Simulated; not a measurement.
# O4CuAgBa2, PBEsol with spin-orbit coupling: a self-consistent calculation at fixed positions

Program: an electronic-structure code (development build), plane waves with its own PAW datasets. The cell is a crystal's, with a point defect. It was generated, and needn't be a real material.

## Input

Lengths are in Å, energies in eV and positions fractional. Keys for the starting density, mixing and convergence are left out.

```yaml
crystal:
  lattice:
    - [3.54133, 0.055031, 0.02486]
    - [0.055031, 3.751953, -0.046145]
    - [0.0616, -0.114345, 9.018664]
  atoms:
    - { symbol: O, position: [0.497517, 0.523448, 0.997624] }
    - { symbol: Cu, position: [0.999225, 0.984844, 0.498822] }
    - { symbol: O, position: [0.492067, 0.022707, 0.502257] }
    - { symbol: O, position: [0.006309, 0.507309, 0.494563] }
    - { symbol: Ag, position: [0.975315, 0.991114, 0.007766] }
    - { symbol: O, position: [0.96001, 0.990643, 0.698955] }
    - { symbol: Ba, position: [0.506992, 0.494053, 0.302362] }
    - { symbol: Ba, position: [0.500172, 0.49448, 0.687668] }
kpoints:
  mp_grid: { grid: [5, 5, 2], shift: [0.5, 0.0, 0.5] }
magnetization:
  noncollinear: true
  spin_orbit: true
scf:
  occupations: { method: fermi_dirac, width: 0.0553 }
hamiltonian:
  pseudopotentials: { kind: paw_fr }
  xc: pbesol
basis:
  ecutwfc: 420
```

## Result

- Free energy: -28089.7907 eV per cell, -3511.2238 eV per atom (its zero depends on the PAW datasets)
- Energy extrapolated to zero smearing: -28089.7670 eV per cell
- Valence electrons: 82
- k-points at the start of the run: 25
- Spin: spinor wavefunctions, with every site's spin moment under 0.01 μB

Electrons near each atom are the smooth valence density's integral over a sphere (radii in Å: O 0.95, Cu 1.40, Ag 1.40, Ba 1.40). The spheres may overlap, only waves up to 11 Å⁻¹ are summed, and the values aren't ionic charges.

| Atom | Electrons |
|---|---|
| O 1 | 5.39 |
| Cu 2 | 20.73 |
| O 3 | 5.82 |
| O 4 | 5.78 |
| Ag 5 | 17.75 |
| O 6 | 5.65 |
| Ba 7 | 7.57 |
| Ba 8 | 7.67 |

Long-wave Fourier components of the smooth valence density, as its integral over the cell times exp(-iG·r), in electrons:

| h k l | d, Å | Re | Im |
|---|---|---|---|
| 0 0 1 | 9.016 | -14.1 | 4.47 |
| 0 0 2 | 4.508 | 34.8 | -4.77 |
| 0 1 0 | 3.750 | 20.1 | 2.51 |
| 1 0 0 | 3.540 | 19.9 | 3.14 |
| 0 1 -1 | 3.494 | -4.30 | -3.54 |
| 0 1 1 | 3.432 | -4.82 | 4.54 |
| 1 0 1 | 3.311 | -5.83 | 5.26 |
| 1 0 -1 | 3.279 | -4.18 | -1.40 |
| 0 0 3 | 3.005 | 3.46 | -4.60 |
| 0 1 -2 | 2.919 | 23.3 | 6.06 |
| 0 1 2 | 2.848 | 23.1 | -1.61 |
| 1 0 2 | 2.804 | 23.4 | -2.33 |
| 1 0 -2 | 2.765 | 21.7 | 3.29 |
| 1 1 0 | 2.614 | 29.4 | 5.23 |

This state isn't known to be the ground state.
